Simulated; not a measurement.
# Zr4Co2W2O12, PBE +U: a self-consistent calculation at fixed positions

Program: an electronic-structure code (development build), plane waves with its own PAW datasets. The cell is a known structure type with other elements put in, at an estimated volume. It was generated, and needn't be a real material.

## Input

Lengths are in Å, energies in eV and positions fractional. Keys for the starting density, mixing and convergence are left out.

```yaml
crystal:
  lattice:
    - [3.55564265, 7.11128529, 3.55564265]
    - [3.55564265, 0.0, 3.55564265]
    - [-3.55564265, 0.0, 3.55564265]
  atoms:
    - { symbol: Zr, position: [0.25, 0.25, 0.0], spin: 0.0 }
    - { symbol: Zr, position: [0.75, 0.25, 0.5], spin: 0.0 }
    - { symbol: Zr, position: [0.25, 0.75, 0.5], spin: 0.0 }
    - { symbol: Zr, position: [0.75, 0.75, 0.0], spin: 0.0 }
    - { symbol: Co, position: [0.0, 0.0, 0.0], spin: 3.0 }
    - { symbol: Co, position: [0.5, 0.0, 0.5], spin: -3.0 }
    - { symbol: W, position: [0.0, 0.5, 0.5], spin: 1.0 }
    - { symbol: W, position: [0.5, 0.5, 0.0], spin: -1.0 }
    - { symbol: O, position: [0.0, 0.26203, 0.73797], spin: 0.0 }
    - { symbol: O, position: [0.5, 0.26203, 0.23797], spin: 0.0 }
    - { symbol: O, position: [0.26203, 0.73797, 0.0], spin: 0.0 }
    - { symbol: O, position: [0.76203, 0.73797, 0.5], spin: 0.0 }
    - { symbol: O, position: [0.0, 0.73797, 0.26203], spin: 0.0 }
    - { symbol: O, position: [0.5, 0.73797, 0.76203], spin: 0.0 }
    - { symbol: O, position: [0.23797, 0.26203, 0.5], spin: 0.0 }
    - { symbol: O, position: [0.73797, 0.26203, 0.0], spin: 0.0 }
    - { symbol: O, position: [0.0, 0.26203, 0.26203], spin: 0.0 }
    - { symbol: O, position: [0.5, 0.26203, 0.76203], spin: 0.0 }
    - { symbol: O, position: [0.0, 0.73797, 0.73797], spin: 0.0 }
    - { symbol: O, position: [0.5, 0.73797, 0.23797], spin: 0.0 }
kpoints:
  mp_grid: { grid: [3, 5, 4], shift: [0.0, 0.0, 0.0] }
magnetization:
  spin_polarized: true
scf:
  occupations: { method: gaussian, width: 0.2684 }
hamiltonian:
  pseudopotentials: { kind: paw }
  xc: pbe
  hubbard: { projectors: atomic, sites: [{ species: Co, l: d, u_eff: 3.01 }] }
basis:
  ecutwfc: 420
```

## Result

- Free energy: -54544.2603 eV per cell, -2727.2130 eV per atom (its zero depends on the PAW datasets)
- Energy extrapolated to zero smearing: -54544.0696 eV per cell
- Valence electrons: 182
- k-points at the start of the run: 24
- Spin: collinear
- Total spin moment of the cell: about 0.0 μB

Electrons near each atom are the smooth valence density's integral over a sphere (radii in Å: Zr 1.40, Co 1.39, W 1.40, O 0.95). The spheres may overlap, only waves up to 11 Å⁻¹ are summed, and the values aren't ionic charges. The spin moments are the program's own, from other spheres that don't overlap.

| Atom | Electrons | Spin moment, μB |
|---|---|---|
| Zr 1 | 10.05 | 0.01 |
| Zr 2 | 10.05 | -0.01 |
| Zr 3 | 10.05 | -0.01 |
| Zr 4 | 10.05 | 0.01 |
| Co 5 | 18.70 | 1.53 |
| Co 6 | 18.70 | -1.53 |
| W 7 | 17.61 | 0.01 |
| W 8 | 17.61 | -0.01 |
| O 9 | 6.08 | 0.03 |
| O 10 | 6.08 | -0.03 |
| O 11 | 6.08 | 0.03 |
| O 12 | 6.08 | -0.03 |
| O 13 | 6.08 | 0.03 |
| O 14 | 6.08 | -0.03 |
| O 15 | 6.08 | -0.03 |
| O 16 | 6.08 | 0.03 |
| O 17 | 6.08 | 0.03 |
| O 18 | 6.08 | -0.03 |
| O 19 | 6.08 | 0.03 |
| O 20 | 6.08 | -0.03 |

Long-wave Fourier components of the smooth valence density, as its integral over the cell times exp(-iG·r), in electrons:

| h k l | d, Å | Re | Im |
|---|---|---|---|
| 0 1 0 | 4.106 | 4.77 | 0.00 |
| 1 0 1 | 4.106 | 4.77 | 0.00 |
| 1 0 -1 | 4.106 | 4.77 | 0.00 |
| 2 1 0 | 4.106 | 4.78 | 0.00 |
| 1 1 1 | 3.556 | 36.1 | 0.00 |
| 1 1 -1 | 3.556 | 36.1 | 0.00 |
| 2 0 0 | 3.556 | 36.1 | 0.00 |
| 0 0 2 | 2.514 | 38.1 | 0.00 |
| 2 2 0 | 2.514 | 38.1 | 0.00 |
| 1 -1 1 | 2.514 | 38.1 | 0.00 |
| 1 -1 -1 | 2.514 | 38.1 | 0.00 |
| 3 1 1 | 2.514 | 38.1 | 0.00 |
| 3 1 -1 | 2.514 | 38.1 | 0.00 |
| 0 1 2 | 2.144 | 12.4 | 0.00 |

This state isn't known to be the ground state.
